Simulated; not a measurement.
# Fe6P3, a composed functional: a self-consistent calculation at fixed positions

Program: an electronic-structure code (development build), plane waves with its own PAW datasets. The cell is a crystal's, with a point defect. It was generated, and needn't be a real material.

## Input

Lengths are in Å, energies in eV and positions fractional. Keys for the starting density, mixing and convergence are left out.

```yaml
crystal:
  lattice:
    - [5.979004, -0.026527, -0.00863]
    - [-3.012475, 5.22035, -0.010081]
    - [-0.005086, -0.009796, 3.496934]
  atoms:
    - { symbol: Fe, position: [0.267413, 0.033737, 0.98596] }
    - { symbol: Fe, position: [0.800174, 0.811904, 0.075964] }
    - { symbol: Fe, position: [0.044886, 0.243043, 0.091969] }
    - { symbol: Fe, position: [0.598336, 0.046957, 0.510299] }
    - { symbol: Fe, position: [0.446699, 0.4074, 0.429801] }
    - { symbol: P, position: [0.998414, 0.629224, 0.456861] }
    - { symbol: P, position: [0.354516, 0.639699, 0.996905] }
    - { symbol: P, position: [0.617608, 0.318625, 0.02718] }
    - { symbol: Fe, position: [0.990701, 0.950144, 0.584295] }
kpoints:
  mp_grid: { grid: [4, 4, 5], shift: [0.0, 0.5, 0.5] }
magnetization:
  spin_polarized: false
scf:
  occupations: { method: gaussian, width: 0.0435 }
  lower_state_search: "off"
hamiltonian:
  pseudopotentials: { kind: paw }
  xc: { exchange: r2scan, correlation: pbesol }
total_charge: -1
basis:
  ecutwfc: 500
```

## Result

- Free energy: -29199.2163 eV per cell, -3244.3574 eV per atom (its zero depends on the PAW datasets)
- Energy extrapolated to zero smearing: -29199.2102 eV per cell
- Valence electrons: 112
- k-points at the start of the run: 40
- Spin: not polarised

Electrons near each atom are the smooth valence density's integral over a sphere (radii in Å: Fe 1.40, P 1.39). The spheres may overlap, only waves up to 11 Å⁻¹ are summed, and the values aren't ionic charges.

| Atom | Electrons |
|---|---|
| Fe 1 | 17.02 |
| Fe 2 | 17.00 |
| Fe 3 | 16.35 |
| Fe 4 | 15.81 |
| Fe 5 | 16.49 |
| P 6 | 5.01 |
| P 7 | 4.97 |
| P 8 | 6.04 |
| Fe 9 | 17.60 |

Long-wave Fourier components of the smooth valence density, as its integral over the cell times exp(-iG·r), in electrons:

| h k l | d, Å | Re | Im |
|---|---|---|---|
| 0 1 0 | 5.207 | 28.9 | -9.56 |
| 1 -1 0 | 5.205 | 29.9 | -4.70 |
| 1 0 0 | 5.165 | 4.41 | -0.61 |
| 0 0 1 | 3.497 | 1.91 | -10.7 |
| 1 -2 0 | 3.014 | -8.28 | -13.4 |
| 1 1 0 | 2.990 | -2.29 | 9.95 |
| 2 -1 0 | 2.989 | 6.42 | 7.00 |
| 0 1 -1 | 2.910 | 8.46 | -7.40 |
| 1 -1 1 | 2.903 | 12.4 | -5.56 |
| 1 0 -1 | 2.903 | 14.1 | -10.2 |
| 1 -1 -1 | 2.902 | -0.81 | 7.73 |
| 0 1 1 | 2.896 | -2.32 | 11.2 |
| 1 0 1 | 2.889 | 18.2 | -6.36 |
| 0 2 0 | 2.603 | 11.9 | 10.6 |

This state isn't known to be the ground state.
